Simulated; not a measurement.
# HfSi3, RPBE: a self-consistent calculation at fixed positions

Program: an electronic-structure code (development build), plane waves with its own PAW datasets. The cell is a known structure type with other elements put in, at an estimated volume, with no exact symmetry. It was generated, and needn't be a real material.

## Input

Lengths are in Å, energies in eV and positions fractional. Keys for the starting density, mixing and convergence are left out.

```yaml
crystal:
  lattice:
    - [0.01356506, 3.79732003, -0.02421282]
    - [3.74882543, 0.01356506, 0.00322211]
    - [1.87744544, 1.93361654, -4.4306721]
  atoms:
    - { symbol: Hf, position: [0.052384, 0.957762, 0.985103] }
    - { symbol: Si, position: [0.414611, 0.49646, 0.067057] }
    - { symbol: Si, position: [0.740292, 0.331215, 0.460206] }
    - { symbol: Si, position: [0.248961, 0.75611, 0.515213] }
kpoints:
  mp_grid: { grid: [5, 5, 4], shift: [0.5, 0.5, 0.5] }
magnetization:
  spin_polarized: false
scf:
  occupations: { method: fermi_dirac, width: 0.0146 }
  lower_state_search: "off"
hamiltonian:
  pseudopotentials: { kind: paw }
  xc: rpbe
basis:
  ecutwfc: 420
```

## Result

- Free energy: -17649.2285 eV per cell, -4412.3071 eV per atom (its zero depends on the PAW datasets)
- Energy extrapolated to zero smearing: -17649.2280 eV per cell
- Valence electrons: 38
- k-points at the start of the run: 50
- Spin: not polarised

Electrons near each atom are the smooth valence density's integral over a sphere (radii in Å: Hf 1.40, Si 1.40). The spheres may overlap, only waves up to 11 Å⁻¹ are summed, and the values aren't ionic charges.

| Atom | Electrons |
|---|---|
| Hf 1 | 24.42 |
| Si 2 | 3.84 |
| Si 3 | 3.55 |
| Si 4 | 3.45 |

Long-wave Fourier components of the smooth valence density, as its integral over the cell times exp(-iG·r), in electrons:

| h k l | d, Å | Re | Im |
|---|---|---|---|
| 0 0 1 | 4.420 | 18.8 | 0.74 |
| 1 0 1 | 3.505 | 17.7 | -4.69 |
| 1 0 0 | 3.473 | 16.6 | -7.02 |
| 0 1 0 | 3.453 | 16.1 | 5.24 |
| 0 1 1 | 3.449 | 16.5 | 7.32 |
| 1 1 1 | 2.677 | 15.3 | 0.84 |
| 1 -1 0 | 2.658 | 12.4 | -9.02 |
| 1 0 2 | 2.342 | 13.5 | -2.04 |
| 0 1 -1 | 2.319 | 13.9 | 2.18 |
| 0 1 2 | 2.315 | 12.6 | 6.42 |
| 1 0 -1 | 2.314 | 12.6 | -6.10 |
| 1 1 2 | 2.298 | 14.9 | 1.61 |
| 1 -1 1 | 2.288 | 12.9 | -6.42 |
| 1 1 0 | 2.282 | 14.7 | -0.86 |

This state isn't known to be the ground state.
